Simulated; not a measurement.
# B4F8, PBE: a self-consistent calculation at fixed positions

Program: an electronic-structure code (development build), plane waves with its own PAW datasets. The cell matches entry 1510681 of the Crystallography Open Database, at 0.977 times its volume per atom.

## Input

Lengths are in Å, energies in eV and positions fractional. Keys for the starting density, mixing and convergence are left out.

```yaml
crystal:
  lattice:
    - [5.443675, 0.0, 0.0]
    - [0.0, 6.47962, 0.0]
    - [-1.036481, 0.0, 4.675249]
  atoms:
    - { symbol: B, position: [0.631, 0.063, 0.493] }
    - { symbol: B, position: [0.869, 0.563, 0.007] }
    - { symbol: B, position: [0.369, 0.937, 0.507] }
    - { symbol: B, position: [0.131, 0.437, 0.993] }
    - { symbol: F, position: [0.729, 0.2024, 0.6781] }
    - { symbol: F, position: [0.771, 0.7024, 0.8219] }
    - { symbol: F, position: [0.271, 0.7976, 0.3219] }
    - { symbol: F, position: [0.229, 0.2976, 0.1781] }
    - { symbol: F, position: [0.7494, 0.0344, 0.2824] }
    - { symbol: F, position: [0.7506, 0.5344, 0.2176] }
    - { symbol: F, position: [0.2506, 0.9656, 0.7176] }
    - { symbol: F, position: [0.2494, 0.4656, 0.7824] }
kpoints:
  mp_grid: { grid: [4, 3, 4], shift: [0.5, 0.5, 0.5] }
magnetization:
  spin_polarized: false
scf:
  occupations: { method: fermi_dirac }
  lower_state_search: "off"
hamiltonian:
  pseudopotentials: { kind: paw }
  xc: pbe
basis:
  ecutwfc: 420
```

## Result

- Free energy: -7096.6007 eV per cell, -591.3834 eV per atom (its zero depends on the PAW datasets)
- Energy extrapolated to zero smearing: -7096.6007 eV per cell
- Valence electrons: 68
- k-points at the start of the run: 16
- Spin: not polarised

Electrons near each atom are the smooth valence density's integral over a sphere (radii in Å: B 1.15, F 0.96). The spheres may overlap, only waves up to 11 Å⁻¹ are summed, and the values aren't ionic charges.

| Atom | Electrons |
|---|---|
| B 1 | 5.42 |
| B 2 | 5.42 |
| B 3 | 5.42 |
| B 4 | 5.42 |
| F 5 | 6.86 |
| F 6 | 6.86 |
| F 7 | 6.86 |
| F 8 | 6.86 |
| F 9 | 6.84 |
| F 10 | 6.84 |
| F 11 | 6.84 |
| F 12 | 6.84 |

Long-wave Fourier components of the smooth valence density, as its integral over the cell times exp(-iG·r), in electrons:

| h k l | d, Å | Re | Im |
|---|---|---|---|
| 1 1 0 | 4.109 | -5.68 | 0.00 |
| 1 -1 0 | 4.109 | -5.68 | 0.00 |
| 1 0 -1 | 3.961 | 3.66 | 0.00 |
| 0 1 1 | 3.791 | -13.8 | 0.00 |
| 0 1 -1 | 3.791 | -13.8 | 0.00 |
| 1 1 -1 | 3.380 | -9.37 | 0.00 |
| 1 -1 -1 | 3.380 | 9.37 | 0.00 |
| 0 2 0 | 3.240 | 5.89 | 0.00 |
| 1 0 1 | 3.185 | 7.30 | 0.00 |
| 1 1 1 | 2.858 | -13.4 | 0.00 |
| 1 -1 1 | 2.858 | 13.4 | 0.00 |
| 1 2 0 | 2.766 | 22.4 | 0.00 |
| 1 -2 0 | 2.766 | -22.4 | 0.00 |
| 0 2 1 | 2.663 | 2.02 | 0.00 |

This state isn't known to be the ground state.
